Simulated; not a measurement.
# Pb3Th, a composed functional: a self-consistent calculation at fixed positions

Program: an electronic-structure code (development build), plane waves with its own PAW datasets. The cell is a known structure type with other elements put in, at an estimated volume. It was generated, and needn't be a real material.

## Input

Lengths are in Å, energies in eV and positions fractional. Keys for the starting density, mixing and convergence are left out.

```yaml
crystal:
  lattice:
    - [4.922311, 0.0, 0.0]
    - [0.0, 4.922311, 0.0]
    - [0.0, 0.0, 4.922311]
  atoms:
    - { symbol: Pb, position: [0.0, 0.5, 0.5] }
    - { symbol: Pb, position: [0.5, 0.0, 0.5] }
    - { symbol: Pb, position: [0.5, 0.5, 0.0] }
    - { symbol: Th, position: [0.0, 0.0, 0.0] }
kpoints:
  mp_grid: { grid: [2, 2, 2], shift: [0, 0, 0] }
magnetization:
  spin_polarized: false
scf:
  occupations: { method: fermi_dirac }
hamiltonian:
  pseudopotentials: { kind: paw }
  xc:
    exchange: pbe
    correlation: pbe
    exx: { coeff: 0.431, omega: 0.161 }
basis:
  ecutwfc: 420
```

## Result

The hybrid ran on the mesh above. Its free energy and density were then corrected to a 4×4×4 mesh, by adding the change that a PBE run showed between the two meshes.

- Free energy: -48977.0890 eV per cell, -12244.2723 eV per atom (its zero depends on the PAW datasets)
- Valence electrons: 54
- k-points at the start of the run: 4
- Spin: not polarised

Electrons near each atom are the smooth valence density's integral over a sphere (radii in Å: Pb 1.40, Th 1.40). The spheres may overlap, only waves up to 11 Å⁻¹ are summed, and the values aren't ionic charges.

| Atom | Electrons |
|---|---|
| Pb 1 | 12.06 |
| Pb 2 | 12.06 |
| Pb 3 | 12.06 |
| Th 4 | 8.31 |

Long-wave Fourier components of the smooth valence density, as its integral over the cell times exp(-iG·r), in electrons:

| h k l | d, Å | Re | Im |
|---|---|---|---|
| 0 0 1 | 4.922 | -3.36 | 0.00 |
| 0 1 0 | 4.922 | -3.36 | 0.00 |
| 1 0 0 | 4.922 | -3.36 | 0.00 |
| 0 1 1 | 3.481 | -3.96 | 0.00 |
| 0 1 -1 | 3.481 | -3.96 | 0.00 |
| 1 0 1 | 3.481 | -3.96 | 0.00 |
| 1 0 -1 | 3.481 | -3.96 | 0.00 |
| 1 1 0 | 3.481 | -3.96 | 0.00 |
| 1 -1 0 | 3.481 | -3.96 | 0.00 |
| 1 1 1 | 2.842 | 24.4 | 0.00 |
| 1 1 -1 | 2.842 | 24.4 | 0.00 |
| 1 -1 1 | 2.842 | 24.4 | 0.00 |
| 1 -1 -1 | 2.842 | 24.4 | 0.00 |
| 0 0 2 | 2.461 | 19.9 | 0.00 |

This state isn't known to be the ground state.
